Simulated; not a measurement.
# SbYbPd, r2SCAN: a self-consistent calculation at fixed positions

Program: an electronic-structure code (development build), plane waves with its own PAW datasets. The cell matches entry 7222617 of the Crystallography Open Database, at 0.978 times its volume per atom.

## Input

Lengths are in Å, energies in eV and positions fractional. Keys for the starting density, mixing and convergence are left out.

```yaml
crystal:
  lattice:
    - [0.0, 3.204017, 3.204017]
    - [3.204017, 0.0, 3.204017]
    - [3.204017, 3.204017, 0.0]
  atoms:
    - { symbol: Sb, position: [0.5, 0.5, 0.5] }
    - { symbol: Yb, position: [0.0, 0.0, 0.0] }
    - { symbol: Pd, position: [0.25, 0.25, 0.25] }
kpoints:
  mp_grid: { grid: [5, 5, 5], shift: [0.0, 0.0, 0.0] }
magnetization:
  spin_polarized: false
scf:
  occupations: { method: fermi_dirac, width: 0.0713 }
  lower_state_search: standard
hamiltonian:
  pseudopotentials: { kind: paw }
  xc: r2scan
basis:
  ecutwfc: 500
```

## Result

- Free energy: -27293.7292 eV per cell, -9097.9097 eV per atom (its zero depends on the PAW datasets)
- Energy extrapolated to zero smearing: -27293.6781 eV per cell
- Valence electrons: 57
- k-points at the start of the run: 10
- Spin: not polarised

Electrons near each atom are the smooth valence density's integral over a sphere (radii in Å: Sb 1.40, Yb 1.40, Pd 1.40). The spheres may overlap, only waves up to 11 Å⁻¹ are summed, and the values aren't ionic charges.

| Atom | Electrons |
|---|---|
| Sb 1 | 13.28 |
| Yb 2 | 22.16 |
| Pd 3 | 17.59 |

Long-wave Fourier components of the smooth valence density, as its integral over the cell times exp(-iG·r), in electrons:

| h k l | d, Å | Re | Im |
|---|---|---|---|
| 0 1 0 | 3.700 | 7.92 | -13.5 |
| 1 0 0 | 3.700 | 7.92 | -13.5 |
| 0 0 1 | 3.700 | 7.92 | -13.5 |
| 1 1 1 | 3.700 | 7.92 | 13.5 |
| 0 1 1 | 3.204 | 14.1 | 0.00 |
| 1 0 1 | 3.204 | 14.1 | 0.00 |
| 1 1 0 | 3.204 | 14.1 | 0.00 |
| 1 -1 0 | 2.266 | 28.9 | 0.00 |
| 0 1 -1 | 2.266 | 28.9 | 0.00 |
| 1 0 -1 | 2.266 | 28.9 | 0.00 |
| 1 2 1 | 2.266 | 28.9 | 0.00 |
| 2 1 1 | 2.266 | 28.9 | 0.00 |
| 1 1 2 | 2.266 | 28.9 | 0.00 |
| 1 -1 1 | 1.932 | 5.88 | -6.93 |

This state isn't known to be the ground state.
